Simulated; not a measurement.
# Cr2O2Br2, r2SCAN with spin-orbit coupling: a self-consistent calculation at fixed positions

Program: an electronic-structure code (development build), plane waves with its own PAW datasets. The cell is strained, with displaced atoms. It was generated, and needn't be a real material.

## Input

Lengths are in Å, energies in eV and positions fractional. Keys for the starting density, mixing and convergence are left out.

```yaml
crystal:
  lattice:
    - [3.898586, -0.018492, -0.022893]
    - [-0.015471, 3.261454, -0.030864]
    - [-0.049543, -0.079833, 8.367736]
  atoms:
    - { symbol: Cr, position: [0.226023, 0.305127, 0.07951], spin: 3, spin_axis: [0.99997, -0.00474, -0.00587] }
    - { symbol: Cr, position: [0.76155, 0.802381, 0.898779], spin: 3, spin_axis: [0.99997, -0.00474, -0.00587] }
    - { symbol: O, position: [0.238005, 0.761729, 0.986977] }
    - { symbol: O, position: [0.82399, 0.289379, 0.042859] }
    - { symbol: Br, position: [0.265411, 0.748111, 0.319779] }
    - { symbol: Br, position: [0.766303, 0.261435, 0.663662] }
kpoints:
  mp_grid: { grid: [5, 6, 2], shift: [0.5, 0.5, 0.0] }
magnetization:
  noncollinear: true
  spin_orbit: true
scf:
  occupations: { method: fermi_dirac }
hamiltonian:
  pseudopotentials: { kind: paw_fr }
  xc: r2scan
basis:
  ecutwfc: 500
```

## Result

- Free energy: -13481.7429 eV per cell, -2246.9572 eV per atom (its zero depends on the PAW datasets)
- Energy extrapolated to zero smearing: -13481.7272 eV per cell
- Valence electrons: 54
- k-points at the start of the run: 60
- Spin: spinor wavefunctions
- Total spin moment of the cell: about (6.0, 0.0, 0.0) μB

Electrons near each atom are the smooth valence density's integral over a sphere (radii in Å: Cr 1.40, O 0.95, Br 1.40). The spheres may overlap, only waves up to 11 Å⁻¹ are summed, and the values aren't ionic charges. The spin moments are the program's own, under a smooth weight round each atom that overlaps its neighbours', so an atom can show some of a neighbour's spin and they needn't add up to the total.

| Atom | Electrons | Spin moment (x, y, z), μB |
|---|---|---|
| Cr 1 | 15.40 | 2.36, -0.01, -0.01 |
| Cr 2 | 13.48 | 2.90, -0.01, -0.02 |
| O 3 | 5.93 | 0.65, 0.00, 0.00 |
| O 4 | 5.96 | 0.68, 0.00, 0.00 |
| Br 5 | 6.13 | 0.00, 0.00, 0.00 |
| Br 6 | 6.12 | 0.02, 0.00, 0.00 |

Long-wave Fourier components of the smooth valence density, as its integral over the cell times exp(-iG·r), in electrons:

| h k l | d, Å | Re | Im |
|---|---|---|---|
| 0 0 1 | 8.366 | 27.3 | 0.07 |
| 0 0 2 | 4.183 | 13.7 | -1.06 |
| 1 0 0 | 3.898 | 5.11 | -0.43 |
| 1 0 -1 | 3.550 | 20.2 | -1.43 |
| 1 0 1 | 3.518 | -11.3 | -1.82 |
| 0 1 0 | 3.261 | -1.28 | 0.21 |
| 0 1 -1 | 3.058 | 4.81 | -3.59 |
| 0 1 1 | 3.019 | -6.79 | 3.42 |
| 1 0 -2 | 2.869 | 12.2 | -0.84 |
| 1 0 2 | 2.835 | -6.26 | -4.55 |
| 0 0 3 | 2.789 | 9.78 | -1.76 |
| 0 1 -2 | 2.596 | 19.1 | -7.32 |
| 0 1 2 | 2.548 | -21.2 | 3.96 |
| 1 -1 0 | 2.513 | 3.62 | 6.63 |

This state isn't known to be the ground state.
